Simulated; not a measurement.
# BaThO3, PBE with spin-orbit coupling: a self-consistent calculation at fixed positions

Program: an electronic-structure code (development build), plane waves with its own PAW datasets. The cell is strained, with displaced atoms. It was generated, and needn't be a real material.

## Input

Lengths are in Å, energies in eV and positions fractional. Keys for the starting density, mixing and convergence are left out.

```yaml
crystal:
  lattice:
    - [4.430889, 0.010665, -0.00084]
    - [0.010665, 4.442416, -0.015376]
    - [-0.00084, -0.015376, 4.444029]
  atoms:
    - { symbol: Ba, position: [0.994575, 0.986154, 0.015933] }
    - { symbol: Th, position: [0.471834, 0.497046, 0.488901] }
    - { symbol: O, position: [0.524931, 0.479002, 0.991914] }
    - { symbol: O, position: [0.998747, 0.501543, 0.499812] }
    - { symbol: O, position: [0.510602, 0.975866, 0.523273] }
kpoints:
  mp_grid: { grid: [4, 4, 4], shift: [0.0, 0.0, 0.5] }
magnetization:
  noncollinear: true
  spin_orbit: true
scf:
  occupations: { method: fermi_dirac, width: 0.145 }
hamiltonian:
  pseudopotentials: { kind: paw_fr }
  xc: pbe
basis:
  ecutwfc: 420
```

## Result

- Free energy: -20971.8766 eV per cell, -4194.3753 eV per atom (its zero depends on the PAW datasets)
- Energy extrapolated to zero smearing: -20971.8766 eV per cell
- Valence electrons: 40
- k-points at the start of the run: 32
- Spin: spinor wavefunctions, with every site's spin moment under 0.01 μB

Electrons near each atom are the smooth valence density's integral over a sphere (radii in Å: Ba 1.40, Th 1.40, O 0.95). The spheres may overlap, only waves up to 11 Å⁻¹ are summed, and the values aren't ionic charges.

| Atom | Electrons |
|---|---|
| Ba 1 | 7.31 |
| Th 2 | 9.09 |
| O 3 | 5.73 |
| O 4 | 5.76 |
| O 5 | 5.74 |

Long-wave Fourier components of the smooth valence density, as the integral over the cell of the density times exp(-iG·r), in electrons:

| h k l | d, Å | Re | Im |
|---|---|---|---|
| 0 0 1 | 4.444 | -6.60 | 0.00 |
| 0 1 0 | 4.442 | -6.68 | 0.53 |
| 1 0 0 | 4.431 | -6.46 | 0.24 |
| 0 1 -1 | 3.153 | 3.54 | -1.38 |
| 1 1 0 | 3.145 | 3.27 | 0.81 |
| 1 0 -1 | 3.138 | 3.37 | 2.30 |
| 1 0 1 | 3.137 | 3.11 | 0.30 |
| 0 1 1 | 3.131 | 3.38 | -0.58 |
| 1 -1 0 | 3.130 | 3.17 | 0.09 |
| 1 1 -1 | 2.573 | 11.7 | 0.79 |
| 1 -1 1 | 2.564 | 11.5 | -3.37 |
| 1 1 1 | 2.561 | 11.9 | -0.86 |
| 1 -1 -1 | 2.553 | 11.5 | -1.72 |
| 0 0 2 | 2.222 | 13.6 | -0.68 |

This state isn't known to be the ground state.
